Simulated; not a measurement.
# Pd2C2Pr, PBE: a self-consistent calculation at fixed positions

Program: an electronic-structure code (development build), plane waves with its own PAW datasets. The cell is a known structure type with other elements put in, then strained and with its atoms displaced. It was generated, and needn't be a real material.

## Input

Lengths are in Å, energies in eV and positions fractional. Keys for the starting density, mixing and convergence are left out.

```yaml
crystal:
  lattice:
    - [0.027234, 3.758727, -0.036868]
    - [3.691797, 0.027234, -0.047828]
    - [1.916959, 1.93726, -4.520107]
  atoms:
    - { symbol: Pd, position: [0.72077, 0.251678, 0.509409] }
    - { symbol: Pd, position: [0.260797, 0.746427, 0.497794] }
    - { symbol: C, position: [0.351449, 0.367674, 0.255813] }
    - { symbol: C, position: [0.62745, 0.647561, 0.735329] }
    - { symbol: Pr, position: [0.005489, 0.985169, 0.99829] }
kpoints:
  mp_grid: { grid: [5, 5, 4], shift: [0.5, 0.5, 0.0] }
magnetization:
  spin_polarized: false
scf:
  occupations: { method: fermi_dirac }
  lower_state_search: "off"
hamiltonian:
  pseudopotentials: { kind: paw }
  xc: pbe
basis:
  ecutwfc: 420
```

## Result

- Free energy: -21378.2357 eV per cell, -4275.6471 eV per atom (its zero depends on the PAW datasets)
- Energy extrapolated to zero smearing: -21378.0603 eV per cell
- Valence electrons: 57
- k-points at the start of the run: 51
- Spin: not polarised

Electrons near each atom are the smooth valence density's integral over a sphere (radii in Å: Pd 1.40, C 1.06, Pr 1.40). The spheres may overlap, only waves up to 11 Å⁻¹ are summed, and the values aren't ionic charges.

| Atom | Electrons |
|---|---|
| Pd 1 | 18.03 |
| Pd 2 | 18.01 |
| C 3 | 3.64 |
| C 4 | 3.70 |
| Pr 5 | 10.64 |

Long-wave Fourier components of the smooth valence density, as its integral over the cell times exp(-iG·r), in electrons:

| h k l | d, Å | Re | Im |
|---|---|---|---|
| 0 0 1 | 4.476 | -20.9 | 0.74 |
| 1 0 1 | 3.489 | 5.29 | -0.45 |
| 0 1 1 | 3.443 | 4.18 | 0.77 |
| 1 0 0 | 3.441 | 0.05 | -0.67 |
| 0 1 0 | 3.382 | 2.78 | 0.78 |
| 1 1 1 | 2.652 | -12.3 | -0.36 |
| 1 -1 0 | 2.615 | -12.1 | -1.18 |
| 1 0 2 | 2.359 | 5.02 | 0.23 |
| 0 1 2 | 2.350 | 4.27 | 0.50 |
| 1 0 -1 | 2.315 | 8.89 | 0.17 |
| 1 1 2 | 2.314 | 21.7 | 0.62 |
| 0 1 -1 | 2.292 | 5.49 | 0.07 |
| 1 -1 -1 | 2.262 | 20.3 | 0.82 |
| 1 -1 1 | 2.253 | 20.4 | 0.10 |

This state isn't known to be the ground state.
